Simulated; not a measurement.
# Zn2Na2SbP, PBE: a self-consistent calculation at fixed positions

Program: an electronic-structure code (development build), plane waves with its own PAW datasets. The cell is a crystal's, with a point defect. It was generated, and needn't be a real material.

## Input

Lengths are in Å, energies in eV and positions fractional. Keys for the starting density, mixing and convergence are left out.

```yaml
crystal:
  lattice:
    - [4.345431, -0.009746, -0.095011]
    - [-0.009746, 4.262743, -0.046077]
    - [-0.160277, -0.07773, 7.175101]
  atoms:
    - { symbol: Zn, position: [0.764337, 0.249523, 0.504685] }
    - { symbol: Zn, position: [0.259912, 0.7529, 0.499417] }
    - { symbol: Na, position: [0.255663, 0.239862, 0.144198] }
    - { symbol: Na, position: [0.758412, 0.723917, 0.841652] }
    - { symbol: Sb, position: [0.258257, 0.242181, 0.720574] }
    - { symbol: P, position: [0.749643, 0.749935, 0.280697] }
kpoints:
  mp_grid: { grid: [4, 4, 3], shift: [0.5, 0.0, 0.0] }
magnetization:
  spin_polarized: false
scf:
  occupations: { method: fermi_dirac }
  lower_state_search: "off"
hamiltonian:
  pseudopotentials: { kind: paw }
  xc: pbe
basis:
  ecutwfc: 420
```

## Result

- Free energy: -16852.7552 eV per cell, -2808.7925 eV per atom (its zero depends on the PAW datasets)
- Energy extrapolated to zero smearing: -16852.7523 eV per cell
- Valence electrons: 62
- k-points at the start of the run: 24
- Spin: not polarised

Electrons near each atom are the smooth valence density's integral over a sphere (radii in Å: Zn 1.40, Na 1.40, Sb 1.40, P 1.39). The spheres may overlap, only waves up to 11 Å⁻¹ are summed, and the values aren't ionic charges.

| Atom | Electrons |
|---|---|
| Zn 1 | 11.23 |
| Zn 2 | 11.23 |
| Na 3 | 8.23 |
| Na 4 | 8.29 |
| Sb 5 | 13.34 |
| P 6 | 4.33 |

Long-wave Fourier components of the smooth valence density, as its integral over the cell times exp(-iG·r), in electrons:

| h k l | d, Å | Re | Im |
|---|---|---|---|
| 0 0 1 | 7.169 | -15.9 | 9.76 |
| 1 0 0 | 4.342 | -0.22 | -8.24 |
| 0 1 0 | 4.262 | 0.01 | -8.26 |
| 1 0 -1 | 3.789 | -1.20 | 0.89 |
| 0 1 -1 | 3.699 | -2.27 | 1.67 |
| 1 0 1 | 3.643 | 0.68 | 0.91 |
| 0 1 1 | 3.629 | 0.83 | -0.02 |
| 0 0 2 | 3.584 | 1.85 | -3.67 |
| 1 -1 0 | 3.050 | 7.09 | -1.84 |
| 1 1 0 | 3.034 | -7.24 | -2.34 |
| 1 1 -1 | 2.842 | -22.4 | 7.76 |
| 1 0 -2 | 2.826 | 15.8 | 4.68 |
| 1 -1 -1 | 2.822 | 20.3 | -8.87 |
| 1 -1 1 | 2.791 | 23.2 | 4.62 |

This state isn't known to be the ground state.
